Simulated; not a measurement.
# NaLi5Sn4, PBE: a self-consistent calculation at fixed positions

Program: an electronic-structure code (development build), plane waves with its own PAW datasets. The cell is strained, with displaced atoms. It was generated, and needn't be a real material.

## Input

Lengths are in Å, energies in eV and positions fractional. Keys for the starting density, mixing and convergence are left out.

```yaml
crystal:
  lattice:
    - [4.604454, 0.035817, -0.041132]
    - [-2.271209, 4.083807, 0.056807]
    - [-2.384224, 1.443273, 10.609743]
  atoms:
    - { symbol: Na, position: [0.474505, 0.486021, 0.502209] }
    - { symbol: Li, position: [0.566874, 0.445011, 0.763539] }
    - { symbol: Li, position: [0.917334, 0.025407, 0.818582] }
    - { symbol: Sn, position: [0.792387, 0.262401, 0.298536] }
    - { symbol: Sn, position: [0.691037, 0.34439, 0.039865] }
    - { symbol: Li, position: [0.86475, 0.134869, 0.572288] }
    - { symbol: Sn, position: [0.179586, 0.759681, 0.665003] }
    - { symbol: Li, position: [0.050001, 0.905092, 0.190565] }
    - { symbol: Sn, position: [0.318871, 0.703941, 0.942111] }
    - { symbol: Li, position: [0.14511, 0.897569, 0.429554] }
kpoints:
  mp_grid: { grid: [5, 5, 2], shift: [0.0, 0.0, 0.5] }
magnetization:
  spin_polarized: false
scf:
  occupations: { method: methfessel_paxton, width: 0.0349 }
  lower_state_search: "off"
hamiltonian:
  pseudopotentials: { kind: paw }
  xc: pbe
basis:
  ecutwfc: 420
```

## Result

- Free energy: -26608.1614 eV per cell, -2660.8161 eV per atom (its zero depends on the PAW datasets)
- Energy extrapolated to zero smearing: -26608.1615 eV per cell
- Valence electrons: 80
- k-points at the start of the run: 25
- Spin: not polarised

Electrons near each atom are the smooth valence density's integral over a sphere (radii in Å: Na 1.40, Li 1.40, Sn 1.40). The spheres may overlap, only waves up to 11 Å⁻¹ are summed, and the values aren't ionic charges.

| Atom | Electrons |
|---|---|
| Na 1 | 8.39 |
| Li 2 | 2.76 |
| Li 3 | 2.66 |
| Sn 4 | 12.30 |
| Sn 5 | 12.35 |
| Li 6 | 2.80 |
| Sn 7 | 12.42 |
| Li 8 | 2.62 |
| Sn 9 | 12.32 |
| Li 10 | 2.84 |

Long-wave Fourier components of the smooth valence density, as its integral over the cell times exp(-iG·r), in electrons:

| h k l | d, Å | Re | Im |
|---|---|---|---|
| 0 0 1 | 10.575 | 3.13 | 3.07 |
| 0 0 2 | 5.287 | 8.69 | -1.06 |
| 0 1 0 | 4.058 | -11.0 | 0.57 |
| 1 0 0 | 4.005 | -3.45 | 0.82 |
| 0 1 1 | 3.988 | -22.6 | -0.33 |
| 1 -1 -1 | 3.969 | -9.31 | -2.90 |
| 1 0 -1 | 3.923 | -22.8 | 5.36 |
| 1 -1 0 | 3.846 | -19.7 | -5.76 |
| 0 1 -1 | 3.616 | 16.9 | 0.27 |
| 1 -1 -2 | 3.598 | 16.5 | 0.32 |
| 1 0 1 | 3.591 | 13.6 | 2.11 |
| 0 0 3 | 3.525 | 15.8 | 6.66 |
| 0 1 2 | 3.473 | -9.07 | 2.48 |
| 1 0 -2 | 3.419 | -13.9 | -0.93 |

This state isn't known to be the ground state.
